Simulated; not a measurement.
# RbYbO2, a composed functional: a self-consistent calculation at fixed positions

Program: an electronic-structure code (development build), plane waves with its own PAW datasets. The cell is a known structure type with other elements put in, at an estimated volume. It was generated, and needn't be a real material.

## Input

Lengths are in Å, energies in eV and positions fractional. Keys for the starting density, mixing and convergence are left out.

```yaml
crystal:
  lattice:
    - [3.365809, 0.0, 0.0]
    - [-1.682905, 2.91488, 0.0]
    - [0.0, -1.94325, 6.319138]
  atoms:
    - { symbol: Rb, position: [0.0, 0.0, 0.0] }
    - { symbol: Yb, position: [0.5, 0.0, 0.5], spin: 1.0 }
    - { symbol: O, position: [0.223, 0.446, 0.669] }
    - { symbol: O, position: [0.777, 0.554, 0.331] }
kpoints:
  mp_grid: { grid: [4, 4, 2], shift: [0, 0, 0] }
magnetization:
  spin_polarized: true
scf:
  occupations: { method: cold, width: 0.0547 }
hamiltonian:
  pseudopotentials: { kind: paw }
  xc:
    exchange: pbe
    correlation: pbe
    exx: { coeff: 0.363, omega: 0.284 }
basis:
  ecutwfc: 420
```

## Result

The hybrid ran on the mesh above. Its free energy and density were then corrected to a 6×6×3 mesh, by adding the change that a PBE run showed between the two meshes.

- Free energy: -18204.1810 eV per cell, -4551.0453 eV per atom (its zero depends on the PAW datasets)
- Valence electrons: 45
- k-points at the start of the run: 14
- Spin: collinear
- Total spin moment of the cell: about 1.0 μB

Electrons near each atom are the smooth valence density's integral over a sphere (radii in Å: Rb 1.40, Yb 1.40, O 0.95). The spheres may overlap, only waves up to 11 Å⁻¹ are summed, and the values aren't ionic charges. The spin moments are the program's own, from other spheres that don't overlap.

| Atom | Electrons | Spin moment, μB |
|---|---|---|
| Rb 1 | 7.56 | 0.00 |
| Yb 2 | 22.23 | 0.99 |
| O 3 | 5.79 | 0.01 |
| O 4 | 5.79 | 0.01 |

Long-wave Fourier components of the smooth valence density, as the integral over the cell of the density times exp(-iG·r), in electrons:

| h k l | d, Å | Re | Im |
|---|---|---|---|
| 0 0 1 | 6.319 | -19.9 | 0.00 |
| 0 0 2 | 3.160 | 16.1 | 0.00 |
| 0 1 -1 | 2.881 | -10.4 | 0.00 |
| 1 0 0 | 2.881 | -10.4 | 0.00 |
| 1 -1 0 | 2.881 | -10.4 | 0.00 |
| 0 1 0 | 2.786 | 11.0 | 0.00 |
| 1 0 -1 | 2.786 | 11.0 | 0.00 |
| 1 -1 1 | 2.786 | 11.0 | 0.00 |
| 1 0 1 | 2.483 | 23.7 | 0.00 |
| 1 -1 -1 | 2.483 | 23.7 | 0.00 |
| 0 1 -2 | 2.483 | 23.7 | 0.00 |
| 0 1 1 | 2.311 | -5.38 | 0.00 |
| 1 -1 2 | 2.311 | -5.38 | 0.00 |
| 1 0 -2 | 2.311 | -5.38 | 0.00 |

This state isn't known to be the ground state. The atoms' spin moments are those before the correction to the finer mesh.
